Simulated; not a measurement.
# Ir6Hf2B8, a composed functional: a self-consistent calculation at fixed positions

Program: an electronic-structure code (development build), plane waves with its own PAW datasets. The cell is strained, with displaced atoms. It was generated, and needn't be a real material.

## Input

Lengths are in Å, energies in eV and positions fractional. Keys for the starting density, mixing and convergence are left out.

```yaml
crystal:
  lattice:
    - [7.455984, -0.09581, -0.060198]
    - [-3.810966, 6.472903, 0.110141]
    - [-0.02781, 0.042698, 3.494626]
  atoms:
    - { symbol: Ir, position: [0.065466, 0.333655, 0.294789] }
    - { symbol: Ir, position: [0.744424, 0.073922, 0.753655] }
    - { symbol: Ir, position: [0.674241, 0.741882, 0.213385] }
    - { symbol: Ir, position: [0.934863, 0.682945, 0.71512] }
    - { symbol: Ir, position: [0.257186, 0.935481, 0.22996] }
    - { symbol: Ir, position: [0.322601, 0.253797, 0.75585] }
    - { symbol: Hf, position: [0.338982, 0.663248, 0.784677] }
    - { symbol: Hf, position: [0.666438, 0.334932, 0.273701] }
    - { symbol: B, position: [0.001977, 0.99484, 0.98271] }
    - { symbol: B, position: [0.987043, 0.997099, 0.507951] }
    - { symbol: B, position: [0.397123, 0.445662, 0.266239] }
    - { symbol: B, position: [0.953253, 0.395068, 0.748984] }
    - { symbol: B, position: [0.573139, 0.952882, 0.24092] }
    - { symbol: B, position: [0.612305, 0.562094, 0.725109] }
    - { symbol: B, position: [0.033638, 0.599835, 0.242661] }
    - { symbol: B, position: [0.431175, 0.036534, 0.732019] }
kpoints:
  mp_grid: { grid: [3, 3, 5], shift: [0.0, 0.0, 0.5] }
magnetization:
  spin_polarized: false
scf:
  occupations: { method: cold, width: 0.1803 }
  lower_state_search: "off"
hamiltonian:
  pseudopotentials: { kind: paw }
  xc: { exchange: rpbe, correlation: pbe }
basis:
  ecutwfc: 420
```

## Result

- Free energy: -104422.2185 eV per cell, -6526.3887 eV per atom (its zero depends on the PAW datasets)
- Energy extrapolated to zero smearing: -104422.2151 eV per cell
- Valence electrons: 178
- k-points at the start of the run: 23
- Spin: not polarised

Electrons near each atom are the smooth valence density's integral over a sphere (radii in Å: Ir 1.40, Hf 1.40, B 1.15). The spheres may overlap, only waves up to 11 Å⁻¹ are summed, and the values aren't ionic charges.

| Atom | Electrons |
|---|---|
| Ir 1 | 16.64 |
| Ir 2 | 16.68 |
| Ir 3 | 16.71 |
| Ir 4 | 16.65 |
| Ir 5 | 16.58 |
| Ir 6 | 16.55 |
| Hf 7 | 24.25 |
| Hf 8 | 24.26 |
| B 9 | 3.27 |
| B 10 | 3.26 |
| B 11 | 3.37 |
| B 12 | 3.46 |
| B 13 | 3.38 |
| B 14 | 3.41 |
| B 15 | 3.38 |
| B 16 | 3.37 |

Long-wave Fourier components of the smooth valence density, as its integral over the cell times exp(-iG·r), in electrons:

| h k l | d, Å | Re | Im |
|---|---|---|---|
| 1 -1 0 | 6.519 | -9.09 | 0.05 |
| 0 1 0 | 6.422 | -10.6 | 0.08 |
| 1 0 0 | 6.377 | -10.0 | 0.79 |
| 1 -2 0 | 3.754 | 9.15 | -4.40 |
| 2 -1 0 | 3.727 | 7.64 | -1.79 |
| 1 1 0 | 3.672 | 8.99 | -0.35 |
| 0 0 1 | 3.494 | -0.12 | 0.58 |
| 2 -2 0 | 3.260 | -31.7 | -1.86 |
| 0 2 0 | 3.211 | -28.1 | -0.04 |
| 2 0 0 | 3.188 | -27.9 | 0.86 |
| 1 -1 -1 | 3.113 | 20.5 | 3.34 |
| 0 1 1 | 3.101 | -14.1 | 9.71 |
| 1 0 -1 | 3.065 | -24.5 | -4.88 |
| 1 0 1 | 3.062 | 11.9 | -4.52 |

This state isn't known to be the ground state.
